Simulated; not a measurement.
# Sc2S2, a composed functional: a self-consistent calculation at fixed positions

Program: an electronic-structure code (development build), plane waves with its own PAW datasets. The cell is strained, with displaced atoms. It was generated, and needn't be a real material.

## Input

Lengths are in Å, energies in eV and positions fractional. Keys for the starting density, mixing and convergence are left out.

```yaml
crystal:
  lattice:
    - [-2.564241, 0.01967, 2.525472]
    - [2.636527, 0.034154, 2.597758]
    - [0.014484, 5.168876, 0.053824]
  atoms:
    - { symbol: Sc, position: [0.065797, 0.034378, 0.518294] }
    - { symbol: Sc, position: [0.490906, 0.477201, 0.033641] }
    - { symbol: S, position: [0.075027, 0.071453, 0.982646] }
    - { symbol: S, position: [0.511688, 0.521413, 0.549504] }
kpoints:
  mp_grid: { grid: [5, 5, 4], shift: [0.5, 0.0, 0.5] }
magnetization:
  spin_polarized: false
scf:
  occupations: { method: fermi_dirac, width: 0.088 }
  lower_state_search: "off"
hamiltonian:
  pseudopotentials: { kind: paw }
  xc: { exchange: r2scan, correlation: pbe }
basis:
  ecutwfc: 500
```

## Result

- Free energy: -6100.0700 eV per cell, -1525.0175 eV per atom (its zero depends on the PAW datasets)
- Energy extrapolated to zero smearing: -6100.0357 eV per cell
- Valence electrons: 34
- k-points at the start of the run: 50
- Spin: not polarised

Electrons near each atom are the smooth valence density's integral over a sphere (radii in Å: Sc 1.40, S 1.32). The spheres may overlap, only waves up to 11 Å⁻¹ are summed, and the values aren't ionic charges.

| Atom | Electrons |
|---|---|
| Sc 1 | 9.76 |
| Sc 2 | 9.95 |
| S 3 | 5.78 |
| S 4 | 5.66 |

Long-wave Fourier components of the smooth valence density, as its integral over the cell times exp(-iG·r), in electrons:

| h k l | d, Å | Re | Im |
|---|---|---|---|
| 0 0 1 | 5.168 | 0.06 | 1.08 |
| 0 1 0 | 3.700 | -0.43 | -3.78 |
| 1 0 0 | 3.599 | -0.99 | -4.74 |
| 0 1 1 | 3.036 | -7.37 | 0.37 |
| 0 1 -1 | 2.982 | -7.32 | -2.56 |
| 1 0 1 | 2.969 | -6.71 | 2.20 |
| 1 0 -1 | 2.938 | -7.29 | -0.66 |
| 1 -1 0 | 2.600 | 15.1 | -1.51 |
| 0 0 2 | 2.584 | 14.0 | -4.25 |
| 1 1 0 | 2.561 | 12.7 | -4.04 |
| 1 -1 -1 | 2.327 | 0.14 | 0.27 |
| 1 -1 1 | 2.317 | 0.12 | 0.58 |
| 1 1 1 | 2.313 | 1.01 | 2.96 |
| 1 1 -1 | 2.276 | -0.47 | 2.90 |

This state isn't known to be the ground state.
